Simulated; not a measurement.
# MnGe2O6, PBE +U: a self-consistent calculation at fixed positions

Program: an electronic-structure code (development build), plane waves with its own PAW datasets. The cell is a known structure type with other elements put in, at an estimated volume. It was generated, and needn't be a real material.

## Input

Lengths are in Å, energies in eV and positions fractional. Keys for the starting density, mixing and convergence are left out.

```yaml
crystal:
  lattice:
    - [4.919982, 0.0, 0.0]
    - [-2.459986, 4.260827, 0.0]
    - [0.0, 0.0, 4.406173]
  atoms:
    - { symbol: Mn, position: [0.0, 0.0, 0.0] }
    - { symbol: Ge, position: [0.33333, 0.66667, 0.5] }
    - { symbol: Ge, position: [0.66667, 0.33333, 0.5] }
    - { symbol: O, position: [0.3565, 0.0, 0.2677] }
    - { symbol: O, position: [0.0, 0.3565, 0.2677] }
    - { symbol: O, position: [0.6435, 0.6435, 0.2677] }
    - { symbol: O, position: [0.0, 0.6435, 0.7323] }
    - { symbol: O, position: [0.6435, 0.0, 0.7323] }
    - { symbol: O, position: [0.3565, 0.3565, 0.7323] }
kpoints:
  mp_grid: { grid: [4, 4, 4], shift: [0.0, 0.0, 0.0] }
magnetization:
  spin_polarized: false
scf:
  occupations: { method: fermi_dirac, width: 0.0262 }
  lower_state_search: "off"
hamiltonian:
  pseudopotentials: { kind: paw }
  xc: pbe
  hubbard:
    projectors: all-electron-ortho-atomic
    sites:
      - { species: Mn, l: d, u_eff: 3.22 }
      - { species: O, l: p, u_eff: 3.02 }
basis:
  ecutwfc: 420
```

## Result

- Free energy: -15879.0860 eV per cell, -1764.3429 eV per atom (its zero depends on the PAW datasets)
- Energy extrapolated to zero smearing: -15879.0778 eV per cell
- Valence electrons: 79
- k-points at the start of the run: 13
- Spin: not polarised

Electrons near each atom are the smooth valence density's integral over a sphere (radii in Å: Mn 1.40, Ge 1.40, O 0.95). The spheres may overlap, only waves up to 11 Å⁻¹ are summed, and the values aren't ionic charges.

| Atom | Electrons |
|---|---|
| Mn 1 | 14.22 |
| Ge 2 | 14.54 |
| Ge 3 | 14.54 |
| O 4 | 5.73 |
| O 5 | 5.73 |
| O 6 | 5.73 |
| O 7 | 5.73 |
| O 8 | 5.73 |
| O 9 | 5.73 |

Eigenvalues of the Hubbard occupation matrices (for one spin):

- Mn 1 3d: 0.17 0.25 0.25 0.94 0.94
- O 4 2p: 0.80 0.81 0.88
- O 5 2p: 0.80 0.81 0.88
- O 6 2p: 0.80 0.81 0.88
- O 7 2p: 0.80 0.81 0.88
- O 8 2p: 0.80 0.81 0.88
- O 9 2p: 0.80 0.81 0.88

Long-wave Fourier components of the smooth valence density, as its integral over the cell times exp(-iG·r), in electrons:

| h k l | d, Å | Re | Im |
|---|---|---|---|
| 0 0 1 | 4.406 | -13.7 | 0.00 |
| 0 1 0 | 4.261 | -1.65 | 0.00 |
| 1 -1 0 | 4.261 | -1.65 | 0.00 |
| 1 0 0 | 4.261 | -1.65 | 0.00 |
| 0 1 1 | 3.063 | 20.0 | 0.00 |
| 0 1 -1 | 3.063 | 20.0 | 0.00 |
| 1 0 1 | 3.063 | 20.0 | 0.00 |
| 1 0 -1 | 3.063 | 20.0 | 0.00 |
| 1 -1 1 | 3.063 | 20.0 | 0.00 |
| 1 -1 -1 | 3.063 | 20.0 | 0.00 |
| 1 1 0 | 2.460 | 14.4 | 0.00 |
| 1 -2 0 | 2.460 | 14.4 | 0.00 |
| 2 -1 0 | 2.460 | 14.4 | 0.00 |
| 0 0 2 | 2.203 | 4.06 | 0.00 |

This state isn't known to be the ground state.
